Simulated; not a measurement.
# RuY, BLYP with spin-orbit coupling: a self-consistent calculation at fixed positions

Program: an electronic-structure code (development build), plane waves with its own PAW datasets. The cell is a known structure type with other elements put in, then strained and with its atoms displaced. It was generated, and needn't be a real material.

## Input

Lengths are in Å, energies in eV and positions fractional. Keys for the starting density, mixing and convergence are left out.

```yaml
crystal:
  lattice:
    - [3.42265, 0.016273, -0.000527]
    - [0.016273, 3.426586, 0.000125]
    - [-0.000527, 0.000125, 3.409074]
  atoms:
    - { symbol: Ru, position: [0.530906, 0.61559, 0.477592] }
    - { symbol: "Y", position: [0.017829, 0.987116, 0.969548] }
kpoints:
  mp_grid: { grid: [5, 5, 5], shift: [0.5, 0.5, 0.5] }
magnetization:
  noncollinear: true
  spin_orbit: true
scf:
  occupations: { method: fermi_dirac }
hamiltonian:
  pseudopotentials: { kind: paw_fr }
  xc: blyp
basis:
  ecutwfc: 420
```

## Result

- Free energy: -9756.5265 eV per cell, -4878.2632 eV per atom (its zero depends on the PAW datasets)
- Energy extrapolated to zero smearing: -9756.5208 eV per cell
- Valence electrons: 27
- k-points at the start of the run: 63
- Spin: spinor wavefunctions, with every site's spin moment under 0.01 μB

Electrons near each atom are the smooth valence density's integral over a sphere (radii in Å: Ru 1.40, Y 1.40). The spheres may overlap, only waves up to 11 Å⁻¹ are summed, and the values aren't ionic charges.

| Atom | Electrons |
|---|---|
| Ru 1 | 15.21 |
| Y 2 | 9.19 |

Long-wave Fourier components of the smooth valence density, as its integral over the cell times exp(-iG·r), in electrons:

| h k l | d, Å | Re | Im |
|---|---|---|---|
| 0 1 0 | 3.426 | -1.99 | 7.75 |
| 1 0 0 | 3.422 | -4.61 | 1.42 |
| 0 0 1 | 3.409 | -4.78 | -0.36 |
| 1 1 0 | 2.433 | 8.67 | -6.29 |
| 0 1 1 | 2.417 | 10.2 | -3.19 |
| 0 1 -1 | 2.417 | 8.90 | -6.29 |
| 1 0 -1 | 2.416 | 11.0 | -3.70 |
| 1 0 1 | 2.415 | 11.6 | -0.10 |
| 1 -1 0 | 2.410 | 10.5 | 3.13 |
| 1 1 -1 | 1.981 | -0.02 | 4.32 |
| 1 1 1 | 1.980 | -1.25 | 4.42 |
| 1 -1 -1 | 1.968 | -2.60 | -3.17 |
| 1 -1 1 | 1.968 | -1.61 | -3.50 |
| 0 2 0 | 1.713 | 2.42 | -3.92 |

This state isn't known to be the ground state.
